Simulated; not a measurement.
# F6I2Sn4, a composed functional: a self-consistent calculation at fixed positions

Program: an electronic-structure code (development build), plane waves with its own PAW datasets. The cell is strained, with displaced atoms. It was generated, and needn't be a real material. It carries a charge of -1 e.

## Input

Lengths are in Å, energies in eV and positions fractional. Keys for the starting density, mixing and convergence are left out.

```yaml
crystal:
  lattice:
    - [0.016873, 4.506077, -0.035366]
    - [7.002315, -2.226978, 0.005544]
    - [0.016794, 0.075571, -9.529208]
  atoms:
    - { symbol: F, position: [0.257739, 0.41585, 0.459177] }
    - { symbol: F, position: [0.811161, 0.589224, 0.967466] }
    - { symbol: F, position: [0.236177, 0.41171, 0.052076] }
    - { symbol: F, position: [0.762118, 0.571943, 0.54774] }
    - { symbol: I, position: [0.031768, 0.062556, 0.764804] }
    - { symbol: I, position: [0.94626, 0.975168, 0.255211] }
    - { symbol: F, position: [0.320299, 0.58759, 0.756083] }
    - { symbol: F, position: [0.742011, 0.439762, 0.271754] }
    - { symbol: Sn, position: [0.324611, 0.717466, 0.576898] }
    - { symbol: Sn, position: [0.676262, 0.27554, 0.079213] }
    - { symbol: Sn, position: [0.341997, 0.728144, 0.928727] }
    - { symbol: Sn, position: [0.567845, 0.295053, 0.445144] }
kpoints:
  mp_grid: { grid: [4, 3, 2], shift: [0.5, 0.5, 0.0] }
magnetization:
  spin_polarized: false
scf:
  occupations: { method: fermi_dirac }
  lower_state_search: "off"
hamiltonian:
  pseudopotentials: { kind: paw }
  xc: { exchange: r2scan, correlation: pbe }
total_charge: -1
basis:
  ecutwfc: 500
```

## Result

- Free energy: -44063.1333 eV per cell, -3671.9278 eV per atom (its zero depends on the PAW datasets)
- Energy extrapolated to zero smearing: -44063.0625 eV per cell
- Valence electrons: 133
- k-points at the start of the run: 12
- Spin: not polarised

Electrons near each atom are the smooth valence density's integral over a sphere (radii in Å: F 0.96, I 1.40, Sn 1.40). The spheres may overlap, only waves up to 11 Å⁻¹ are summed, and the values aren't ionic charges.

| Atom | Electrons |
|---|---|
| F 1 | 6.84 |
| F 2 | 6.72 |
| F 3 | 6.71 |
| F 4 | 6.75 |
| I 5 | 15.10 |
| I 6 | 15.12 |
| F 7 | 6.88 |
| F 8 | 6.80 |
| Sn 9 | 12.12 |
| Sn 10 | 11.92 |
| Sn 11 | 12.14 |
| Sn 12 | 12.52 |

Long-wave Fourier components of the smooth valence density, as the integral over the cell of the density times exp(-iG·r), in electrons:

| h k l | d, Å | Re | Im |
|---|---|---|---|
| 0 0 1 | 9.528 | -0.26 | 0.49 |
| 0 1 0 | 7.011 | -15.3 | -2.64 |
| 0 1 1 | 5.656 | -17.0 | 1.33 |
| 0 1 -1 | 5.638 | 24.5 | 1.10 |
| 0 0 2 | 4.764 | 9.48 | 1.17 |
| 1 0 0 | 4.299 | 0.79 | -2.34 |
| 1 -1 0 | 4.280 | 6.77 | 0.91 |
| 0 1 2 | 3.947 | -36.5 | 3.42 |
| 1 0 1 | 3.942 | 31.5 | 1.90 |
| 0 1 -2 | 3.934 | -34.7 | -2.10 |
| 1 -1 1 | 3.925 | -23.4 | 3.29 |
| 1 0 -1 | 3.895 | -17.5 | 3.25 |
| 1 -1 -1 | 3.884 | 11.2 | 7.47 |
| 0 2 0 | 3.505 | 4.17 | -3.68 |

This state isn't known to be the ground state.
